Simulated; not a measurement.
# SnTe4Cu2Zn, a composed functional: a self-consistent calculation at fixed positions

Program: an electronic-structure code (development build), plane waves with its own PAW datasets. The cell is a known structure type with other elements put in, at an estimated volume. It was generated, and needn't be a real material.

## Input

Lengths are in Å, energies in eV and positions fractional. Keys for the starting density, mixing and convergence are left out.

```yaml
crystal:
  lattice:
    - [0.0, 5.987473, 0.0]
    - [5.987473, 0.0, 0.0]
    - [2.993736, 2.993736, -5.967158]
  atoms:
    - { symbol: Sn, position: [0.5, 0.5, 0.0] }
    - { symbol: Te, position: [0.6301, 0.6301, 0.2572] }
    - { symbol: Te, position: [0.3699, 0.8873, 0.7428] }
    - { symbol: Te, position: [0.1127, 0.1127, 0.2572] }
    - { symbol: Te, position: [0.8873, 0.3699, 0.7428] }
    - { symbol: Cu, position: [0.75, 0.25, 0.5] }
    - { symbol: Cu, position: [0.25, 0.75, 0.5] }
    - { symbol: Zn, position: [0.0, 0.0, 0.0] }
kpoints:
  mp_grid: { grid: [2, 2, 2], shift: [0, 0, 0] }
magnetization:
  spin_polarized: false
scf:
  occupations: { method: fermi_dirac }
hamiltonian:
  pseudopotentials: { kind: paw }
  xc: { preset: r2scan0, exx: 0.26 }
basis:
  ecutwfc: 500
```

## Result

The hybrid ran on the mesh above. Its free energy and density were then corrected to a 4×4×3 mesh, by adding the change that an r2SCAN run showed between the two meshes.

- Free energy: -50602.5508 eV per cell, -6325.3189 eV per atom (its zero depends on the PAW datasets)
- Valence electrons: 128
- k-points at the start of the run: 4
- Spin: not polarised

Electrons near each atom are the smooth valence density's integral over a sphere (radii in Å: Sn 1.40, Te 1.40, Cu 1.40, Zn 1.40). The spheres may overlap, only waves up to 11 Å⁻¹ are summed, and the values aren't ionic charges.

| Atom | Electrons |
|---|---|
| Sn 1 | 12.39 |
| Te 2 | 14.32 |
| Te 3 | 14.32 |
| Te 4 | 14.32 |
| Te 5 | 14.32 |
| Cu 6 | 18.68 |
| Cu 7 | 18.68 |
| Zn 8 | 11.49 |

Long-wave Fourier components of the smooth valence density, as its integral over the cell times exp(-iG·r), in electrons:

| h k l | d, Å | Re | Im |
|---|---|---|---|
| 0 0 1 | 5.967 | -15.2 | 0.00 |
| 0 1 0 | 5.352 | 1.14 | 0.00 |
| 0 1 1 | 5.352 | 1.14 | 0.00 |
| 1 0 0 | 5.352 | 1.14 | 0.00 |
| 1 0 1 | 5.352 | 1.14 | 0.00 |
| 1 1 1 | 4.234 | -13.0 | 0.00 |
| 1 -1 0 | 4.234 | -13.0 | 0.00 |
| 1 1 0 | 3.453 | 49.1 | -41.9 |
| 1 1 2 | 3.453 | 49.1 | 41.9 |
| 1 -1 1 | 3.453 | 49.1 | -41.9 |
| 1 -1 -1 | 3.453 | 49.1 | 41.9 |
| 0 1 2 | 3.313 | -1.48 | 0.00 |
| 0 1 -1 | 3.313 | -1.48 | 0.00 |
| 1 0 2 | 3.313 | -1.48 | 0.00 |

This state isn't known to be the ground state.
